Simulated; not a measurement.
# V4O10, a composed functional: a self-consistent calculation at fixed positions

Program: an electronic-structure code (development build), plane waves with its own PAW datasets. The cell matches entry 1011126 of the Crystallography Open Database, at 1.000 times its volume per atom.

## Input

Lengths are in Å, energies in eV and positions fractional. Keys for the starting density, mixing and convergence are left out.

```yaml
crystal:
  lattice:
    - [11.48, 0.0, 0.0]
    - [0.0, 4.36, 0.0]
    - [0.0, 0.0, 3.55]
  atoms:
    - { symbol: V, position: [0.148, 0.097, 0.0] }
    - { symbol: V, position: [0.352, 0.903, 0.5] }
    - { symbol: V, position: [0.852, 0.097, 0.0] }
    - { symbol: V, position: [0.648, 0.903, 0.5] }
    - { symbol: O, position: [0.148, 0.45, 0.92] }
    - { symbol: O, position: [0.352, 0.55, 0.42] }
    - { symbol: O, position: [0.852, 0.45, 0.92] }
    - { symbol: O, position: [0.648, 0.55, 0.42] }
    - { symbol: O, position: [0.2, 0.03, 0.46] }
    - { symbol: O, position: [0.3, 0.97, 0.96] }
    - { symbol: O, position: [0.8, 0.03, 0.46] }
    - { symbol: O, position: [0.7, 0.97, 0.96] }
    - { symbol: O, position: [0.0, 0.08, 0.89] }
    - { symbol: O, position: [0.5, 0.92, 0.39] }
kpoints:
  mp_grid: { grid: [2, 4, 5], shift: [0.0, 0.0, 0.5] }
magnetization:
  spin_polarized: false
scf:
  occupations: { method: fermi_dirac, width: 0.0425 }
  lower_state_search: "off"
hamiltonian:
  pseudopotentials: { kind: paw }
  xc: { exchange: r2scan, correlation: pbesol }
basis:
  ecutwfc: 500
```

## Result

- Free energy: -17386.5663 eV per cell, -1241.8976 eV per atom (its zero depends on the PAW datasets)
- Energy extrapolated to zero smearing: -17386.5663 eV per cell
- Valence electrons: 112
- k-points at the start of the run: 18
- Spin: not polarised

Electrons near each atom are the smooth valence density's integral over a sphere (radii in Å: V 1.40, O 0.95). The spheres may overlap, only waves up to 11 Å⁻¹ are summed, and the values aren't ionic charges.

| Atom | Electrons |
|---|---|
| V 1 | 14.86 |
| V 2 | 14.86 |
| V 3 | 14.86 |
| V 4 | 14.86 |
| O 5 | 5.77 |
| O 6 | 5.77 |
| O 7 | 5.77 |
| O 8 | 5.77 |
| O 9 | 5.91 |
| O 10 | 5.91 |
| O 11 | 5.91 |
| O 12 | 5.91 |
| O 13 | 5.86 |
| O 14 | 5.86 |

Long-wave Fourier components of the smooth valence density, as its integral over the cell times exp(-iG·r), in electrons:

| h k l | d, Å | Re | Im |
|---|---|---|---|
| 2 0 0 | 5.740 | -25.8 | 0.00 |
| 0 1 0 | 4.360 | 42.4 | 0.00 |
| 1 1 0 | 4.076 | 0.00 | -23.3 |
| 1 -1 0 | 4.076 | 0.00 | 23.3 |
| 2 1 0 | 3.472 | -10.0 | 0.00 |
| 2 -1 0 | 3.472 | -10.0 | 0.00 |
| 1 0 1 | 3.392 | 32.7 | 10.3 |
| 1 0 -1 | 3.392 | 32.7 | -10.3 |
| 3 1 0 | 2.876 | 0.00 | 20.7 |
| 3 -1 0 | 2.876 | 0.00 | -20.7 |
| 4 0 0 | 2.870 | -26.4 | 0.00 |
| 0 1 1 | 2.753 | 4.45 | -22.4 |
| 0 1 -1 | 2.753 | -4.45 | -22.4 |
| 1 1 1 | 2.677 | 7.18 | -1.08 |

This state isn't known to be the ground state.
